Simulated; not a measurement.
# MgCl2, a composed functional: a self-consistent calculation at fixed positions

Program: an electronic-structure code (development build), plane waves with its own PAW datasets. The cell is strained, with displaced atoms. It was generated, and needn't be a real material.

## Input

Lengths are in Å, energies in eV and positions fractional. Keys for the starting density, mixing and convergence are left out.

```yaml
crystal:
  lattice:
    - [3.654022, 0.001262, 0.006238]
    - [-1.825918, 3.151381, 0.00074]
    - [0.009441, -2.094072, 5.945707]
  atoms:
    - { symbol: Mg, position: [0.929079, 0.973657, 0.01513] }
    - { symbol: Cl, position: [0.261741, 0.475268, 0.731398] }
    - { symbol: Cl, position: [0.749407, 0.511095, 0.261424] }
kpoints:
  mp_grid: { grid: [4, 4, 2], shift: [0, 0, 0] }
magnetization:
  spin_polarized: false
scf:
  occupations: { method: cold, width: 0.043 }
hamiltonian:
  pseudopotentials: { kind: paw }
  xc: { exchange: pbesol, correlation: pbesol, exx: { coeff: 0.234 } }
basis:
  ecutwfc: 420
```

## Result

The hybrid ran on the mesh above. Its free energy and density were then corrected to a 6×6×3 mesh, by adding the change that a PBEsol run showed between the two meshes.

- Free energy: -4054.4160 eV per cell, -1351.4720 eV per atom (its zero depends on the PAW datasets)
- Valence electrons: 24
- k-points at the start of the run: 20
- Spin: not polarised

Electrons near each atom are the smooth valence density's integral over a sphere (radii in Å: Mg 1.40, Cl 1.28). The spheres may overlap, only waves up to 11 Å⁻¹ are summed, and the values aren't ionic charges.

| Atom | Electrons |
|---|---|
| Mg 1 | 8.83 |
| Cl 2 | 6.20 |
| Cl 3 | 6.24 |

Long-wave Fourier components of the smooth valence density, as its integral over the cell times exp(-iG·r), in electrons:

| h k l | d, Å | Re | Im |
|---|---|---|---|
| 0 0 1 | 5.948 | 7.55 | -0.80 |
| 1 0 0 | 3.116 | 6.09 | 3.11 |
| 1 -1 0 | 3.111 | 7.92 | 1.89 |
| 0 1 -1 | 3.103 | 6.69 | 1.84 |
| 1 -1 1 | 2.981 | -0.05 | 1.70 |
| 1 0 -1 | 2.977 | -0.91 | 4.08 |
| 0 1 0 | 2.974 | -0.01 | 0.88 |
| 0 0 2 | 2.974 | 0.02 | -1.66 |
| 1 0 1 | 2.585 | 11.6 | 2.20 |
| 1 -1 -1 | 2.577 | 11.4 | 1.90 |
| 0 1 -2 | 2.571 | 11.6 | 2.28 |
| 1 -1 2 | 2.368 | 6.31 | 0.60 |
| 0 1 1 | 2.365 | 7.08 | 0.52 |
| 1 0 -2 | 2.362 | 5.93 | 3.71 |

This state isn't known to be the ground state.
